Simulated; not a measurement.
# Hf2Li4F12, r2SCAN: a self-consistent calculation at fixed positions

Program: an electronic-structure code (development build), plane waves with its own PAW datasets. The cell is strained, with displaced atoms. It was generated, and needn't be a real material.

## Input

Lengths are in Å, energies in eV and positions fractional. Keys for the starting density, mixing and convergence are left out.

```yaml
crystal:
  lattice:
    - [2.349294, 4.366588, -0.104997]
    - [-2.684587, 4.560169, -0.046214]
    - [-0.10977, -0.163024, 9.158529]
  atoms:
    - { symbol: Hf, position: [0.002263, 0.002866, 0.00253] }
    - { symbol: Hf, position: [0.005791, 0.009393, 0.500914] }
    - { symbol: Li, position: [0.328661, 0.340554, 0.254044] }
    - { symbol: Li, position: [0.337077, 0.328886, 0.747241] }
    - { symbol: Li, position: [0.659168, 0.675742, 0.255005] }
    - { symbol: Li, position: [0.673885, 0.662808, 0.751168] }
    - { symbol: F, position: [0.004063, 0.340969, 0.128044] }
    - { symbol: F, position: [0.003094, 0.336716, 0.628057] }
    - { symbol: F, position: [0.674196, 0.992856, 0.129529] }
    - { symbol: F, position: [0.676334, 0.001533, 0.629232] }
    - { symbol: F, position: [0.3256, 0.66403, 0.124479] }
    - { symbol: F, position: [0.33655, 0.678401, 0.629653] }
    - { symbol: F, position: [0.65923, 0.334762, 0.375185] }
    - { symbol: F, position: [0.67723, 0.318863, 0.877117] }
    - { symbol: F, position: [0.323882, 0.009801, 0.371283] }
    - { symbol: F, position: [0.337723, 0.993901, 0.869745] }
    - { symbol: F, position: [0.998147, 0.665948, 0.375857] }
    - { symbol: F, position: [0.002867, 0.677445, 0.870408] }
kpoints:
  mp_grid: { grid: [4, 4, 2], shift: [0.0, 0.0, 0.0] }
magnetization:
  spin_polarized: false
scf:
  occupations: { method: cold, width: 0.2621 }
  lower_state_search: "off"
hamiltonian:
  pseudopotentials: { kind: paw }
  xc: r2scan
basis:
  ecutwfc: 500
```

## Result

- Free energy: -42035.0565 eV per cell, -2335.2809 eV per atom (its zero depends on the PAW datasets)
- Energy extrapolated to zero smearing: -42035.0565 eV per cell
- Valence electrons: 148
- k-points at the start of the run: 20
- Spin: not polarised

Electrons near each atom are the smooth valence density's integral over a sphere (radii in Å: Hf 1.40, Li 1.40, F 0.96). The spheres may overlap, only waves up to 11 Å⁻¹ are summed, and the values aren't ionic charges.

| Atom | Electrons |
|---|---|
| Hf 1 | 24.19 |
| Hf 2 | 24.13 |
| Li 3 | 3.48 |
| Li 4 | 3.35 |
| Li 5 | 3.32 |
| Li 6 | 3.42 |
| F 7 | 6.76 |
| F 8 | 6.77 |
| F 9 | 6.76 |
| F 10 | 6.76 |
| F 11 | 6.79 |
| F 12 | 6.78 |
| F 13 | 6.78 |
| F 14 | 6.80 |
| F 15 | 6.78 |
| F 16 | 6.76 |
| F 17 | 6.76 |
| F 18 | 6.77 |

Long-wave Fourier components of the smooth valence density, as its integral over the cell times exp(-iG·r), in electrons:

| h k l | d, Å | Re | Im |
|---|---|---|---|
| 0 0 1 | 9.152 | -0.16 | 0.06 |
| 0 0 2 | 4.576 | 30.7 | -0.70 |
| 0 1 0 | 4.525 | 38.1 | -1.10 |
| 1 1 0 | 4.451 | 37.1 | -1.56 |
| 1 0 0 | 4.237 | 37.6 | -1.16 |
| 0 1 1 | 4.064 | -0.17 | 2.15 |
| 1 1 -1 | 4.061 | 0.05 | 1.28 |
| 0 1 -1 | 4.048 | 0.70 | 0.40 |
| 1 1 1 | 3.947 | 0.97 | 2.42 |
| 1 0 -1 | 3.904 | 0.62 | 0.69 |
| 1 0 1 | 3.790 | -0.24 | 0.32 |
| 1 1 -2 | 3.250 | 40.8 | -1.93 |
| 0 1 2 | 3.225 | 39.4 | -1.83 |
| 0 1 -2 | 3.210 | 38.1 | -1.63 |

This state isn't known to be the ground state.
